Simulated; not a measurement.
# ErN, PBE: a self-consistent calculation at fixed positions

Program: an electronic-structure code (development build), plane waves with its own PAW datasets. The cell matches entry 9008628 of the Crystallography Open Database, at 1.035 times its volume per atom.

## Input

Lengths are in Å, energies in eV and positions fractional. Keys for the starting density, mixing and convergence are left out.

```yaml
crystal:
  lattice:
    - [0.0, 2.447098, 2.447098]
    - [2.447098, 0.0, 2.447098]
    - [2.447098, 2.447098, 0.0]
  atoms:
    - { symbol: Er, position: [0.0, 0.0, 0.0] }
    - { symbol: "N", position: [0.5, 0.5, 0.5] }
kpoints:
  mp_grid: { grid: [6, 6, 6], shift: [0.0, 0.0, 0.0] }
magnetization:
  spin_polarized: false
scf:
  occupations: { method: fermi_dirac }
  lower_state_search: "off"
hamiltonian:
  pseudopotentials: { kind: paw }
  xc: pbe
basis:
  ecutwfc: 420
```

## Result

- Free energy: -12472.6698 eV per cell, -6236.3349 eV per atom (its zero depends on the PAW datasets)
- Energy extrapolated to zero smearing: -12472.4301 eV per cell
- Valence electrons: 27
- k-points at the start of the run: 16
- Spin: not polarised

Electrons near each atom are the smooth valence density's integral over a sphere (radii in Å: Er 1.40, N 1.02). The spheres may overlap, only waves up to 11 Å⁻¹ are summed, and the values aren't ionic charges.

| Atom | Electrons |
|---|---|
| Er 1 | 20.09 |
| N 2 | 4.76 |

Long-wave Fourier components of the smooth valence density, as its integral over the cell times exp(-iG·r), in electrons:

| h k l | d, Å | Re | Im |
|---|---|---|---|
| 0 0 1 | 2.826 | 10.6 | 0.00 |
| 0 1 0 | 2.826 | 10.6 | 0.00 |
| 1 0 0 | 2.826 | 10.6 | 0.00 |
| 1 1 1 | 2.826 | 10.6 | 0.00 |
| 0 1 1 | 2.447 | 15.3 | 0.00 |
| 1 0 1 | 2.447 | 15.3 | 0.00 |
| 1 1 0 | 2.447 | 15.3 | 0.00 |
| 0 1 -1 | 1.730 | 9.87 | 0.00 |
| 1 0 -1 | 1.730 | 9.87 | 0.00 |
| 1 1 2 | 1.730 | 9.87 | 0.00 |
| 1 -1 0 | 1.730 | 9.87 | 0.00 |
| 1 2 1 | 1.730 | 9.87 | 0.00 |
| 2 1 1 | 1.730 | 9.87 | 0.00 |
| 0 1 2 | 1.476 | 5.51 | 0.00 |

This state isn't known to be the ground state.
